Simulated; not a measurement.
# TeAg2V3Se6, r2SCAN: a self-consistent calculation at fixed positions

Program: an electronic-structure code (development build), plane waves with its own PAW datasets. The cell is a known structure type with other elements put in, then strained and with its atoms displaced. It was generated, and needn't be a real material.

## Input

Lengths are in Å, energies in eV and positions fractional. Keys for the starting density, mixing and convergence are left out.

```yaml
crystal:
  lattice:
    - [2.904859, 5.087124, 0.128556]
    - [-2.985467, 5.133663, -0.098123]
    - [0.328663, 0.025475, 7.957948]
  atoms:
    - { symbol: Te, position: [0.969611, 0.046223, 0.993193] }
    - { symbol: Ag, position: [0.339401, 0.296516, 0.002112] }
    - { symbol: Ag, position: [0.658094, 0.637485, 0.995929] }
    - { symbol: V, position: [0.33048, 0.687802, 0.520742] }
    - { symbol: V, position: [0.652542, 0.016667, 0.497327] }
    - { symbol: V, position: [0.026006, 0.329828, 0.493183] }
    - { symbol: Se, position: [0.659407, 0.661669, 0.336046] }
    - { symbol: Se, position: [0.606663, 0.679627, 0.704525] }
    - { symbol: Se, position: [0.362411, 0.302198, 0.320084] }
    - { symbol: Se, position: [0.310845, 0.345734, 0.674282] }
    - { symbol: Se, position: [0.990633, 0.998328, 0.323482] }
    - { symbol: Se, position: [0.974511, 0.007483, 0.682982] }
kpoints:
  mp_grid: { grid: [4, 4, 3], shift: [0.5, 0.0, 0.5] }
magnetization:
  spin_polarized: false
scf:
  occupations: { method: gaussian, width: 0.0473 }
  lower_state_search: "off"
hamiltonian:
  pseudopotentials: { kind: paw }
  xc: r2scan
basis:
  ecutwfc: 500
```

## Result

- Free energy: -63827.0764 eV per cell, -5318.9230 eV per atom (its zero depends on the PAW datasets)
- Energy extrapolated to zero smearing: -63827.0723 eV per cell
- Valence electrons: 189
- k-points at the start of the run: 24
- Spin: not polarised

Electrons near each atom are the smooth valence density's integral over a sphere (radii in Å: Te 1.40, Ag 1.40, V 1.40, Se 1.40). The spheres may overlap, only waves up to 11 Å⁻¹ are summed, and the values aren't ionic charges.

| Atom | Electrons |
|---|---|
| Te 1 | 14.14 |
| Ag 2 | 17.98 |
| Ag 3 | 18.03 |
| V 4 | 12.74 |
| V 5 | 12.69 |
| V 6 | 12.52 |
| Se 7 | 15.33 |
| Se 8 | 15.35 |
| Se 9 | 15.39 |
| Se 10 | 15.41 |
| Se 11 | 15.31 |
| Se 12 | 15.41 |

Long-wave Fourier components of the smooth valence density, as its integral over the cell times exp(-iG·r), in electrons:

| h k l | d, Å | Re | Im |
|---|---|---|---|
| 0 0 1 | 7.939 | -23.8 | 3.23 |
| 0 1 0 | 5.130 | 0.72 | -8.27 |
| 1 1 0 | 5.110 | 0.04 | -4.95 |
| 1 0 0 | 5.058 | -10.6 | -0.19 |
| 0 1 -1 | 4.444 | -0.41 | -2.30 |
| 1 0 1 | 4.413 | 0.11 | 4.05 |
| 1 1 1 | 4.311 | 0.12 | -1.19 |
| 1 1 -1 | 4.283 | -5.08 | -9.15 |
| 0 1 1 | 4.184 | -9.83 | -6.59 |
| 1 0 -1 | 4.133 | -5.63 | 5.81 |
| 0 0 2 | 3.970 | 22.4 | 4.43 |
| 0 1 -2 | 3.245 | -2.34 | -8.53 |
| 1 0 2 | 3.238 | -10.8 | -0.17 |
| 1 1 2 | 3.146 | -1.65 | -6.37 |

This state isn't known to be the ground state.
